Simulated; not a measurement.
# Nb4O5FK, a composed functional: a self-consistent calculation at fixed positions

Program: an electronic-structure code (development build), plane waves with its own PAW datasets. The cell matches entry 1520792 of the Crystallography Open Database, at 0.982 times its volume per atom.

## Input

Lengths are in Å, energies in eV and positions fractional. Keys for the starting density, mixing and convergence are left out.

```yaml
crystal:
  lattice:
    - [4.129567, 0.0, 0.0]
    - [0.0, 4.129567, 0.0]
    - [0.0, 0.0, 8.325724]
  atoms:
    - { symbol: Nb, position: [0.5, 0.0, 0.0] }
    - { symbol: Nb, position: [0.0, 0.5, 0.0] }
    - { symbol: O, position: [0.0, 0.0, 0.0] }
    - { symbol: Nb, position: [0.5, 0.5, 0.2396] }
    - { symbol: Nb, position: [0.5, 0.5, 0.7604] }
    - { symbol: F, position: [0.5, 0.5, 0.5] }
    - { symbol: O, position: [0.0, 0.5, 0.252] }
    - { symbol: O, position: [0.5, 0.0, 0.252] }
    - { symbol: O, position: [0.0, 0.5, 0.748] }
    - { symbol: O, position: [0.5, 0.0, 0.748] }
    - { symbol: K, position: [0.0, 0.0, 0.5] }
kpoints:
  mp_grid: { grid: [4, 4, 2], shift: [0.5, 0.5, 0.0] }
magnetization:
  spin_polarized: false
scf:
  occupations: { method: fermi_dirac }
  lower_state_search: "off"
hamiltonian:
  pseudopotentials: { kind: paw }
  xc:
    exchange: { pbe: { weight: 1.0, kappa: 0.997, mu: 0.2408 } }
    correlation: { pbe: { weight: 1.0, beta: 0.062 } }
basis:
  ecutwfc: 420
```

## Result

- Free energy: -23499.9106 eV per cell, -2136.3555 eV per atom (its zero depends on the PAW datasets)
- Energy extrapolated to zero smearing: -23499.8783 eV per cell
- Valence electrons: 98
- k-points at the start of the run: 6
- Spin: not polarised

Electrons near each atom are the smooth valence density's integral over a sphere (radii in Å: Nb 1.40, O 0.95, F 0.96, K 1.40). The spheres may overlap, only waves up to 11 Å⁻¹ are summed, and the values aren't ionic charges.

| Atom | Electrons |
|---|---|
| Nb 1 | 11.88 |
| Nb 2 | 11.88 |
| O 3 | 5.86 |
| Nb 4 | 11.71 |
| Nb 5 | 11.71 |
| F 6 | 6.75 |
| O 7 | 5.77 |
| O 8 | 5.77 |
| O 9 | 5.77 |
| O 10 | 5.77 |
| K 11 | 7.85 |

Long-wave Fourier components of the smooth valence density, as the integral over the cell of the density times exp(-iG·r), in electrons:

| h k l | d, Å | Re | Im |
|---|---|---|---|
| 0 0 1 | 8.326 | 15.7 | 0.00 |
| 0 0 2 | 4.163 | -2.52 | 0.00 |
| 0 1 0 | 4.130 | -12.7 | 0.00 |
| 1 0 0 | 4.130 | -12.7 | 0.00 |
| 0 1 1 | 3.700 | 3.49 | 0.00 |
| 0 1 -1 | 3.700 | 3.49 | 0.00 |
| 1 0 1 | 3.700 | 3.49 | 0.00 |
| 1 0 -1 | 3.700 | 3.49 | 0.00 |
| 0 1 2 | 2.932 | 16.6 | 0.00 |
| 0 1 -2 | 2.932 | 16.6 | 0.00 |
| 1 0 2 | 2.932 | 16.6 | 0.00 |
| 1 0 -2 | 2.932 | 16.6 | 0.00 |
| 1 1 0 | 2.920 | -2.77 | 0.00 |
| 1 -1 0 | 2.920 | -2.77 | 0.00 |

This state isn't known to be the ground state.
